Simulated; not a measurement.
# WCu2S4, PBE: a self-consistent calculation at fixed positions

Program: an electronic-structure code (development build), plane waves with its own PAW datasets. The cell matches entry 7117863 of the Crystallography Open Database, at 1.047 times its volume per atom.

## Input

Lengths are in Å, energies in eV and positions fractional. Keys for the starting density, mixing and convergence are left out.

```yaml
crystal:
  lattice:
    - [0.0, 5.527762, 0.0]
    - [5.527762, 0.0, 0.0]
    - [2.763881, 2.763881, -5.111546]
  atoms:
    - { symbol: W, position: [0.0, 0.0, 0.0] }
    - { symbol: Cu, position: [0.0, 0.5, 0.0] }
    - { symbol: Cu, position: [0.5, 0.0, 0.0] }
    - { symbol: S, position: [0.357, 0.357, 0.7622] }
    - { symbol: S, position: [0.643, 0.1192, 0.2378] }
    - { symbol: S, position: [0.8808, 0.8808, 0.7622] }
    - { symbol: S, position: [0.1192, 0.643, 0.2378] }
kpoints:
  mp_grid: { grid: [4, 4, 4], shift: [0.0, 0.0, 0.5] }
magnetization:
  spin_polarized: false
scf:
  occupations: { method: fermi_dirac }
  lower_state_search: "off"
hamiltonian:
  pseudopotentials: { kind: paw }
  xc: pbe
basis:
  ecutwfc: 420
```

## Result

- Free energy: -27246.5578 eV per cell, -3892.3654 eV per atom (its zero depends on the PAW datasets)
- Energy extrapolated to zero smearing: -27246.5575 eV per cell
- Valence electrons: 76
- k-points at the start of the run: 11
- Spin: not polarised

Electrons near each atom are the smooth valence density's integral over a sphere (radii in Å: W 1.40, Cu 1.40, S 1.32). The spheres may overlap, only waves up to 11 Å⁻¹ are summed, and the values aren't ionic charges.

| Atom | Electrons |
|---|---|
| W 1 | 12.88 |
| Cu 2 | 18.87 |
| Cu 3 | 18.87 |
| S 4 | 5.50 |
| S 5 | 5.50 |
| S 6 | 5.50 |
| S 7 | 5.50 |

Long-wave Fourier components of the smooth valence density, as its integral over the cell times exp(-iG·r), in electrons:

| h k l | d, Å | Re | Im |
|---|---|---|---|
| 0 0 1 | 5.112 | 46.4 | 0.00 |
| 0 1 0 | 4.862 | 11.5 | 0.00 |
| 0 1 1 | 4.862 | 11.5 | 0.00 |
| 1 0 0 | 4.862 | 11.5 | 0.00 |
| 1 0 1 | 4.862 | 11.5 | 0.00 |
| 1 1 1 | 3.909 | -22.6 | 0.00 |
| 1 -1 0 | 3.909 | -22.6 | 0.00 |
| 1 1 0 | 3.105 | -22.0 | 10.9 |
| 1 1 2 | 3.105 | -22.0 | -10.9 |
| 1 -1 1 | 3.105 | -22.0 | 10.9 |
| 1 -1 -1 | 3.105 | -22.0 | -10.9 |
| 0 1 2 | 2.901 | 6.48 | 0.00 |
| 0 1 -1 | 2.901 | 6.48 | 0.00 |
| 1 0 2 | 2.901 | 6.48 | 0.00 |

This state isn't known to be the ground state.
